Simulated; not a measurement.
# AgPtF8Cu2, PBE: a self-consistent calculation at fixed positions

Program: an electronic-structure code (development build), plane waves with its own PAW datasets. The cell is a crystal's, with a point defect. It was generated, and needn't be a real material.

## Input

Lengths are in Å, energies in eV and positions fractional. Keys for the starting density, mixing and convergence are left out.

```yaml
crystal:
  lattice:
    - [0.003646, 5.621039, 0.047432]
    - [5.814764, 0.003646, -0.06236]
    - [2.967444, 2.768045, -5.579248]
  atoms:
    - { symbol: Ag, position: [0.221177, 0.216479, 0.537005] }
    - { symbol: Pt, position: [0.733191, 0.739545, 0.504166] }
    - { symbol: F, position: [0.541133, 0.052439, 0.275875] }
    - { symbol: F, position: [0.044483, 0.223678, 0.202656] }
    - { symbol: F, position: [0.184171, 0.680768, 0.253834] }
    - { symbol: F, position: [0.698022, 0.541108, 0.22779] }
    - { symbol: F, position: [0.963045, 0.769042, 0.766287] }
    - { symbol: F, position: [0.42047, 0.974182, 0.733619] }
    - { symbol: F, position: [0.275064, 0.40563, 0.800846] }
    - { symbol: F, position: [0.805623, 0.299462, 0.727884] }
    - { symbol: Cu, position: [0.499912, 0.988404, 0.006004] }
    - { symbol: Cu, position: [0.011011, 0.500488, 0.03316] }
kpoints:
  mp_grid: { grid: [4, 4, 3], shift: [0.5, 0.0, 0.5] }
magnetization:
  spin_polarized: false
scf:
  occupations: { method: fermi_dirac }
  lower_state_search: "off"
hamiltonian:
  pseudopotentials: { kind: paw }
  xc: pbe
basis:
  ecutwfc: 420
```

## Result

- Free energy: -39819.1938 eV per cell, -3318.2662 eV per atom (its zero depends on the PAW datasets)
- Energy extrapolated to zero smearing: -39818.9954 eV per cell
- Valence electrons: 131
- k-points at the start of the run: 24
- Spin: not polarised

Electrons near each atom are the smooth valence density's integral over a sphere (radii in Å: Ag 1.40, Pt 1.40, F 0.96, Cu 1.40). The spheres may overlap, only waves up to 11 Å⁻¹ are summed, and the values aren't ionic charges.

| Atom | Electrons |
|---|---|
| Ag 1 | 17.69 |
| Pt 2 | 16.14 |
| F 3 | 6.58 |
| F 4 | 6.82 |
| F 5 | 6.60 |
| F 6 | 6.63 |
| F 7 | 6.62 |
| F 8 | 6.61 |
| F 9 | 6.59 |
| F 10 | 6.60 |
| Cu 11 | 18.04 |
| Cu 12 | 19.93 |

Long-wave Fourier components of the smooth valence density, as its integral over the cell times exp(-iG·r), in electrons:

| h k l | d, Å | Re | Im |
|---|---|---|---|
| 0 0 1 | 5.570 | 5.46 | 0.02 |
| 0 1 1 | 5.200 | -0.69 | 6.33 |
| 0 1 0 | 5.110 | 0.40 | -3.09 |
| 1 0 0 | 5.051 | 3.57 | -4.29 |
| 1 0 1 | 4.985 | 6.11 | -3.08 |
| 1 1 1 | 4.044 | -11.9 | 6.10 |
| 1 -1 0 | 4.038 | -15.7 | -0.69 |
| 1 -1 -1 | 3.311 | -52.4 | -3.76 |
| 1 1 2 | 3.277 | -61.0 | 3.58 |
| 1 1 0 | 3.268 | -57.5 | -7.14 |
| 1 -1 1 | 3.229 | -45.2 | 11.2 |
| 0 1 2 | 3.160 | -3.87 | 4.91 |
| 1 0 -1 | 3.122 | -2.78 | -0.86 |
| 0 1 -1 | 3.100 | -8.41 | -3.41 |

This state isn't known to be the ground state.
